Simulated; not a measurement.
# F6YCs2Na, PBE: a self-consistent calculation at fixed positions

Program: an electronic-structure code (development build), plane waves with its own PAW datasets. The cell matches entry 1539464 of the Crystallography Open Database, at 1.002 times its volume per atom.

## Input

Lengths are in Å, energies in eV and positions fractional. Keys for the starting density, mixing and convergence are left out.

```yaml
crystal:
  lattice:
    - [0.0, 4.540969, 4.540969]
    - [4.540969, 0.0, 4.540969]
    - [4.540969, 4.540969, 0.0]
  atoms:
    - { symbol: F, position: [0.75, 0.25, 0.25] }
    - { symbol: F, position: [0.25, 0.75, 0.25] }
    - { symbol: F, position: [0.25, 0.75, 0.75] }
    - { symbol: F, position: [0.75, 0.25, 0.75] }
    - { symbol: F, position: [0.25, 0.25, 0.75] }
    - { symbol: F, position: [0.75, 0.75, 0.25] }
    - { symbol: "Y", position: [0.0, 0.0, 0.0] }
    - { symbol: Cs, position: [0.25, 0.25, 0.25] }
    - { symbol: Cs, position: [0.75, 0.75, 0.75] }
    - { symbol: Na, position: [0.5, 0.5, 0.5] }
kpoints:
  mp_grid: { grid: [4, 4, 4], shift: [0.0, 0.0, 0.0] }
magnetization:
  spin_polarized: false
scf:
  occupations: { method: gaussian, width: 0.0868 }
  lower_state_search: "off"
hamiltonian:
  pseudopotentials: { kind: paw }
  xc: pbe
basis:
  ecutwfc: 420
```

## Result

- Free energy: -21543.1607 eV per cell, -2154.3161 eV per atom (its zero depends on the PAW datasets)
- Energy extrapolated to zero smearing: -21543.1607 eV per cell
- Valence electrons: 80
- k-points at the start of the run: 8
- Spin: not polarised

Electrons near each atom are the smooth valence density's integral over a sphere (radii in Å: F 0.96, Y 1.40, Cs 1.40, Na 1.40). The spheres may overlap, only waves up to 11 Å⁻¹ are summed, and the values aren't ionic charges.

| Atom | Electrons |
|---|---|
| F 1 | 6.70 |
| F 2 | 6.70 |
| F 3 | 6.70 |
| F 4 | 6.70 |
| F 5 | 6.70 |
| F 6 | 6.70 |
| Y 7 | 8.84 |
| Cs 8 | 6.70 |
| Cs 9 | 6.70 |
| Na 10 | 8.47 |

Long-wave Fourier components of the smooth valence density, as its integral over the cell times exp(-iG·r), in electrons:

| h k l | d, Å | Re | Im |
|---|---|---|---|
| 0 0 1 | 5.244 | 0.11 | 0.00 |
| 0 1 0 | 5.244 | 0.11 | 0.00 |
| 1 0 0 | 5.244 | 0.11 | 0.00 |
| 1 1 1 | 5.244 | 0.11 | 0.00 |
| 0 1 1 | 4.541 | 17.2 | 0.00 |
| 1 0 1 | 4.541 | 17.2 | 0.00 |
| 1 1 0 | 4.541 | 17.2 | 0.00 |
| 1 -1 0 | 3.211 | 7.81 | 0.00 |
| 1 2 1 | 3.211 | 7.81 | 0.00 |
| 2 1 1 | 3.211 | 7.81 | 0.00 |
| 0 1 -1 | 3.211 | 7.81 | 0.00 |
| 1 0 -1 | 3.211 | 7.81 | 0.00 |
| 1 1 2 | 3.211 | 7.81 | 0.00 |
| 0 1 2 | 2.738 | -1.69 | 0.00 |

This state isn't known to be the ground state.
